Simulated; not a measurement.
# O4I2Bi2Ba2, B3LYP: a self-consistent calculation at fixed positions

Program: an electronic-structure code (development build), plane waves with its own PAW datasets. The cell matches entry 1533337 of the Crystallography Open Database, at 0.971 times its volume per atom.

## Input

Lengths are in Å, energies in eV and positions fractional. Keys for the starting density, mixing and convergence are left out.

```yaml
crystal:
  lattice:
    - [5.990622, 0.0, 0.0]
    - [2.995311, -6.943307, 0.0]
    - [0.0, 0.0, -5.76483]
  atoms:
    - { symbol: O, position: [0.251, 0.0, 0.0] }
    - { symbol: O, position: [0.749, 0.0, 0.5] }
    - { symbol: O, position: [0.749, 0.0, 0.0] }
    - { symbol: O, position: [0.251, 0.0, 0.5] }
    - { symbol: I, position: [0.748, 0.504, 0.75] }
    - { symbol: I, position: [0.252, 0.496, 0.25] }
    - { symbol: Bi, position: [0.0689, 0.8622, 0.75] }
    - { symbol: Bi, position: [0.9311, 0.1378, 0.25] }
    - { symbol: Ba, position: [0.3971, 0.2058, 0.75] }
    - { symbol: Ba, position: [0.6029, 0.7942, 0.25] }
kpoints:
  mp_grid: { grid: [2, 2, 2], shift: [0, 0, 0] }
magnetization:
  spin_polarized: false
scf:
  occupations: { method: methfessel_paxton, width: 0.058 }
hamiltonian:
  pseudopotentials: { kind: paw }
  xc: b3lyp
basis:
  ecutwfc: 420
```

## Result

The hybrid ran on the mesh above. Its free energy and density were then corrected to a 3×3×3 mesh, by adding the change that a BLYP run showed between the two meshes.

- Free energy: -54096.7968 eV per cell, -5409.6797 eV per atom (its zero depends on the PAW datasets)
- Valence electrons: 108
- k-points at the start of the run: 6
- Spin: not polarised

Electrons near each atom are the smooth valence density's integral over a sphere (radii in Å: O 0.95, I 1.40, Bi 1.40, Ba 1.40). The spheres may overlap, only waves up to 11 Å⁻¹ are summed, and the values aren't ionic charges.

| Atom | Electrons |
|---|---|
| O 1 | 5.68 |
| O 2 | 5.68 |
| O 3 | 5.68 |
| O 4 | 5.68 |
| I 5 | 15.20 |
| I 6 | 15.20 |
| Bi 7 | 12.65 |
| Bi 8 | 12.65 |
| Ba 9 | 7.45 |
| Ba 10 | 7.45 |

Long-wave Fourier components of the smooth valence density, as the integral over the cell of the density times exp(-iG·r), in electrons:

| h k l | d, Å | Re | Im |
|---|---|---|---|
| 0 1 0 | 6.943 | 13.6 | 0.00 |
| 1 0 0 | 5.501 | 9.84 | 0.00 |
| 1 1 0 | 5.501 | 9.84 | 0.00 |
| 0 1 1 | 4.435 | -5.63 | 0.00 |
| 0 1 -1 | 4.435 | 5.63 | 0.00 |
| 1 0 1 | 3.980 | -10.2 | 0.00 |
| 1 0 -1 | 3.980 | 10.2 | 0.00 |
| 1 1 1 | 3.980 | 10.2 | 0.00 |
| 1 1 -1 | 3.980 | -10.2 | 0.00 |
| 1 2 0 | 3.663 | 9.07 | 0.00 |
| 1 -1 0 | 3.663 | 9.07 | 0.00 |
| 0 2 0 | 3.472 | 32.1 | 0.00 |
| 1 2 1 | 3.092 | -43.3 | 0.00 |
| 1 2 -1 | 3.092 | 43.3 | 0.00 |

This state isn't known to be the ground state.
